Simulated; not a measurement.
# LaOs, r2SCAN with spin-orbit coupling: a self-consistent calculation at fixed positions

Program: an electronic-structure code (development build), plane waves with its own PAW datasets. The cell is a known structure type with other elements put in, then strained and with its atoms displaced. It was generated, and needn't be a real material.

## Input

Lengths are in Å, energies in eV and positions fractional. Keys for the starting density, mixing and convergence are left out.

```yaml
crystal:
  lattice:
    - [3.610524, -0.001877, -2.2e-05]
    - [-0.001877, 3.61236, 0.001259]
    - [-2.2e-05, 0.001259, 3.611906]
  atoms:
    - { symbol: La, position: [0.999328, 0.016541, 0.010335] }
    - { symbol: Os, position: [0.514132, 0.500401, 0.488361] }
kpoints:
  mp_grid: { grid: [5, 5, 5], shift: [0.5, 0.0, 0.5] }
magnetization:
  noncollinear: true
  spin_orbit: true
scf:
  occupations: { method: fermi_dirac }
hamiltonian:
  pseudopotentials: { kind: paw_fr }
  xc: r2scan
basis:
  ecutwfc: 500
```

## Result

- Free energy: -17623.0446 eV per cell, -8811.5223 eV per atom (its zero depends on the PAW datasets)
- Energy extrapolated to zero smearing: -17623.0232 eV per cell
- Valence electrons: 27
- k-points at the start of the run: 63
- Spin: spinor wavefunctions, with every site's spin moment under 0.01 μB

Electrons near each atom are the smooth valence density's integral over a sphere (radii in Å: La 1.40, Os 1.40). The spheres may overlap, only waves up to 11 Å⁻¹ are summed, and the values aren't ionic charges.

| Atom | Electrons |
|---|---|
| La 1 | 8.35 |
| Os 2 | 14.71 |

Long-wave Fourier components of the smooth valence density, as its integral over the cell times exp(-iG·r), in electrons:

| h k l | d, Å | Re | Im |
|---|---|---|---|
| 0 1 0 | 3.612 | -5.50 | -0.54 |
| 0 0 1 | 3.612 | -5.48 | -1.15 |
| 1 0 0 | 3.611 | -5.45 | 0.99 |
| 0 1 1 | 2.555 | 10.4 | 0.06 |
| 1 -1 0 | 2.555 | 10.4 | -0.35 |
| 1 0 -1 | 2.554 | 10.3 | -1.03 |
| 1 0 1 | 2.554 | 10.4 | -0.29 |
| 0 1 -1 | 2.553 | 10.4 | -0.68 |
| 1 1 0 | 2.552 | 10.4 | -0.97 |
| 1 -1 -1 | 2.086 | -3.75 | 1.16 |
| 1 -1 1 | 2.085 | -3.80 | 0.14 |
| 1 1 1 | 2.085 | -3.82 | -0.18 |
| 1 1 -1 | 2.084 | -3.72 | 0.84 |
| 0 2 0 | 1.806 | 4.85 | -0.19 |

This state isn't known to be the ground state.
